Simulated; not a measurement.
# As2Li2O6Hg2CuHf, r2SCAN: a self-consistent calculation at fixed positions

Program: an electronic-structure code (development build), plane waves with its own PAW datasets. The cell is a stack of two films. It was generated, and needn't be a real material.

## Input

Lengths are in Å, energies in eV and positions fractional. Keys for the starting density, mixing and convergence are left out.

```yaml
crystal:
  lattice:
    - [4.824103, 0.001949, 0.038327]
    - [2.413739, 4.327987, 0.101537]
    - [0.074983, 0.186089, 9.40108]
  atoms:
    - { symbol: As, position: [0.479753, 0.266788, 0.254141] }
    - { symbol: As, position: [0.814999, 0.584804, 0.234711] }
    - { symbol: Li, position: [0.142282, 0.932682, 0.438254] }
    - { symbol: Li, position: [0.164261, 0.917367, 0.041371] }
    - { symbol: O, position: [0.530166, 0.543776, 0.140225] }
    - { symbol: O, position: [0.155855, 0.298802, 0.135794] }
    - { symbol: O, position: [0.768628, 0.934289, 0.139427] }
    - { symbol: O, position: [0.763191, 0.305874, 0.349961] }
    - { symbol: O, position: [0.150781, 0.549775, 0.351559] }
    - { symbol: O, position: [0.534479, 0.902795, 0.355858] }
    - { symbol: Hg, position: [0.545461, 0.818429, 0.674998] }
    - { symbol: Hg, position: [0.208902, 0.485051, 0.565221] }
    - { symbol: Cu, position: [0.208794, 0.477804, 0.893507] }
    - { symbol: Hf, position: [0.869022, 0.145505, 0.785993] }
kpoints:
  mp_grid: { grid: [4, 4, 2], shift: [0.5, 0.0, 0.5] }
magnetization:
  spin_polarized: false
scf:
  occupations: { method: fermi_dirac, width: 0.0131 }
  lower_state_search: "off"
hamiltonian:
  pseudopotentials: { kind: paw }
  xc: r2scan
basis:
  ecutwfc: 500
```

## Result

- Free energy: -63565.5273 eV per cell, -4540.3948 eV per atom (its zero depends on the PAW datasets)
- Energy extrapolated to zero smearing: -63565.5253 eV per cell
- Valence electrons: 157
- k-points at the start of the run: 16
- Spin: not polarised

Electrons near each atom are the smooth valence density's integral over a sphere (radii in Å: As 1.40, Li 1.40, O 0.95, Hg 1.40, Cu 1.40, Hf 1.40). The spheres may overlap, only waves up to 11 Å⁻¹ are summed, and the values aren't ionic charges.

| Atom | Electrons |
|---|---|
| As 1 | 16.27 |
| As 2 | 16.21 |
| Li 3 | 3.34 |
| Li 4 | 3.07 |
| O 5 | 5.91 |
| O 6 | 5.79 |
| O 7 | 5.78 |
| O 8 | 5.90 |
| O 9 | 5.91 |
| O 10 | 5.76 |
| Hg 11 | 18.66 |
| Hg 12 | 18.75 |
| Cu 13 | 18.24 |
| Hf 14 | 23.63 |

Long-wave Fourier components of the smooth valence density, as its integral over the cell times exp(-iG·r), in electrons:

| h k l | d, Å | Re | Im |
|---|---|---|---|
| 0 0 1 | 9.395 | -4.11 | 2.62 |
| 0 0 2 | 4.697 | -41.6 | -0.98 |
| 0 1 0 | 4.324 | -24.4 | -11.3 |
| 1 1 0 | 4.213 | -10.7 | 20.7 |
| 1 0 0 | 4.212 | -0.47 | -1.94 |
| 0 1 1 | 3.988 | -0.73 | 4.57 |
| 1 1 1 | 3.892 | 10.2 | 18.0 |
| 0 1 -1 | 3.872 | 1.27 | -24.3 |
| 1 0 -1 | 3.851 | 1.50 | -9.88 |
| 1 0 1 | 3.836 | 18.2 | 15.7 |
| 1 1 -1 | 3.798 | 5.11 | -12.2 |
| 0 1 2 | 3.245 | 5.38 | 8.43 |
| 1 1 2 | 3.189 | -17.1 | 27.1 |
| 1 0 -2 | 3.144 | 3.85 | -52.5 |

This state isn't known to be the ground state.
